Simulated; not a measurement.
# CoO3Ca2, a composed functional: a self-consistent calculation at fixed positions

Program: an electronic-structure code (development build), plane waves with its own PAW datasets. The cell is strained, with displaced atoms. It was generated, and needn't be a real material.

## Input

Lengths are in Å, energies in eV and positions fractional. Keys for the starting density, mixing and convergence are left out.

```yaml
crystal:
  lattice:
    - [2.534419, 2.390022, -0.040483]
    - [2.491002, -2.343978, -0.003933]
    - [1.694835, 0.100699, -11.022263]
  atoms:
    - { symbol: Co, position: [0.687223, 0.683863, 0.496024], spin: 3.0 }
    - { symbol: O, position: [0.182228, 0.164653, 0.499846] }
    - { symbol: O, position: [0.82988, 0.813727, 0.323119] }
    - { symbol: Ca, position: [0.305851, 0.314861, 0.26011] }
    - { symbol: Ca, position: [0.176455, 0.160566, 0.721172] }
    - { symbol: O, position: [0.718007, 0.753232, 0.65399] }
kpoints:
  mp_grid: { grid: [5, 5, 2], shift: [0, 0, 0] }
magnetization:
  spin_polarized: true
scf:
  occupations: { method: fermi_dirac }
hamiltonian:
  pseudopotentials: { kind: paw }
  xc: { exchange: pbesol, correlation: pbesol, exx: { coeff: 0.201 } }
basis:
  ecutwfc: 420
```

## Result

- Free energy: -10387.7136 eV per cell, -1731.2856 eV per atom (its zero depends on the PAW datasets)
- Energy extrapolated to zero smearing: -10387.7021 eV per cell
- Valence electrons: 55
- k-points at the start of the run: 26
- Spin: collinear
- Total spin moment of the cell: about 3.6 μB

Electrons near each atom are the smooth valence density's integral over a sphere (radii in Å: Co 1.39, O 0.95, Ca 1.40). The spheres may overlap, only waves up to 11 Å⁻¹ are summed, and the values aren't ionic charges. The spin moments are the program's own, from other spheres that don't overlap.

| Atom | Electrons | Spin moment, μB |
|---|---|---|
| Co 1 | 16.39 | 2.72 |
| O 2 | 5.51 | 0.33 |
| O 3 | 5.63 | 0.11 |
| Ca 4 | 8.37 | 0.00 |
| Ca 5 | 8.42 | -0.01 |
| O 6 | 5.66 | 0.18 |

Long-wave Fourier components of the smooth valence density, as its integral over the cell times exp(-iG·r), in electrons:

| h k l | d, Å | Re | Im |
|---|---|---|---|
| 0 0 1 | 11.006 | -30.8 | -0.99 |
| 0 0 2 | 5.503 | 0.10 | -1.78 |
| 0 0 3 | 3.669 | -3.63 | 2.07 |
| 1 0 0 | 3.451 | -0.96 | 5.42 |
| 1 0 1 | 3.415 | 1.99 | -8.83 |
| 0 1 0 | 3.398 | 0.12 | 6.32 |
| 0 1 1 | 3.341 | 1.22 | -6.98 |
| 1 0 -1 | 3.183 | 2.24 | -12.3 |
| 0 1 -1 | 3.159 | 1.59 | -14.7 |
| 1 0 2 | 3.100 | -5.05 | 14.5 |
| 0 1 2 | 3.028 | -5.05 | 12.4 |
| 1 0 -2 | 2.775 | -3.52 | 11.3 |
| 0 1 -2 | 2.771 | -3.59 | 12.3 |
| 0 0 4 | 2.752 | 20.9 | 2.11 |

This state isn't known to be the ground state.
